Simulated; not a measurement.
# F12BrAu2, a composed functional: a self-consistent calculation at fixed positions

Program: an electronic-structure code (development build), plane waves with its own PAW datasets. The cell is a crystal's, with a point defect. It was generated, and needn't be a real material.

## Input

Lengths are in Å, energies in eV and positions fractional. Keys for the starting density, mixing and convergence are left out.

```yaml
crystal:
  lattice:
    - [5.041808, 0.036505, -0.01539]
    - [0.039299, 5.612853, -0.082599]
    - [-1.632224, -0.133099, 8.375531]
  atoms:
    - { symbol: F, position: [0.356975, 0.070729, 0.294707] }
    - { symbol: F, position: [0.636387, 0.566741, 0.703895] }
    - { symbol: F, position: [0.807435, 0.90555, 0.432424] }
    - { symbol: F, position: [0.200533, 0.406629, 0.581967] }
    - { symbol: F, position: [0.724831, 0.458019, 0.383208] }
    - { symbol: F, position: [0.268027, 0.963783, 0.620982] }
    - { symbol: F, position: [0.294419, 0.024281, 0.95683] }
    - { symbol: F, position: [0.71355, 0.519908, 0.045408] }
    - { symbol: F, position: [0.181092, 0.431643, 0.919944] }
    - { symbol: F, position: [0.824605, 0.932519, 0.084414] }
    - { symbol: Br, position: [0.552254, 0.742123, 0.334505] }
    - { symbol: Au, position: [0.264117, 0.255235, 0.091042] }
    - { symbol: Au, position: [0.728202, 0.751897, 0.913391] }
    - { symbol: F, position: [0.226221, 0.534781, 0.231548] }
    - { symbol: F, position: [0.777746, 0.050294, 0.776543] }
kpoints:
  mp_grid: { grid: [4, 3, 2], shift: [0.0, 0.5, 0.5] }
magnetization:
  spin_polarized: false
scf:
  occupations: { method: fermi_dirac }
  lower_state_search: "off"
hamiltonian:
  pseudopotentials: { kind: paw }
  xc: { exchange: r2scan, correlation: pbe }
total_charge: 1
basis:
  ecutwfc: 500
```

## Result

- Free energy: -38806.0605 eV per cell, -2587.0707 eV per atom (its zero depends on the PAW datasets)
- Energy extrapolated to zero smearing: -38805.7369 eV per cell
- Valence electrons: 128
- k-points at the start of the run: 12
- Spin: not polarised

Electrons near each atom are the smooth valence density's integral over a sphere (radii in Å: F 0.96, Br 1.40, Au 1.40). The spheres may overlap, only waves up to 11 Å⁻¹ are summed, and the values aren't ionic charges.

| Atom | Electrons |
|---|---|
| F 1 | 6.69 |
| F 2 | 6.53 |
| F 3 | 6.73 |
| F 4 | 6.30 |
| F 5 | 6.62 |
| F 6 | 6.32 |
| F 7 | 6.83 |
| F 8 | 6.80 |
| F 9 | 6.77 |
| F 10 | 6.82 |
| Br 11 | 6.87 |
| Au 12 | 18.76 |
| Au 13 | 18.56 |
| F 14 | 6.72 |
| F 15 | 6.50 |

Long-wave Fourier components of the smooth valence density, as its integral over the cell times exp(-iG·r), in electrons:

| h k l | d, Å | Re | Im |
|---|---|---|---|
| 0 0 1 | 8.368 | 27.4 | -4.98 |
| 0 1 0 | 5.611 | -0.81 | 3.58 |
| 1 0 0 | 4.946 | -8.94 | 0.92 |
| 0 1 -1 | 4.724 | 9.71 | -5.26 |
| 1 0 -1 | 4.673 | 14.4 | -3.68 |
| 0 1 1 | 4.598 | -9.61 | 0.68 |
| 0 0 2 | 4.184 | 13.3 | 2.47 |
| 1 0 1 | 3.936 | -11.5 | 2.19 |
| 1 1 0 | 3.725 | -36.7 | -3.76 |
| 1 -1 0 | 3.695 | 38.3 | 3.28 |
| 1 1 -1 | 3.634 | -27.1 | -1.29 |
| 1 0 -2 | 3.552 | 34.3 | 4.63 |
| 1 -1 -1 | 3.549 | 25.6 | 0.25 |
| 0 1 -2 | 3.402 | 19.6 | -2.78 |

This state isn't known to be the ground state.
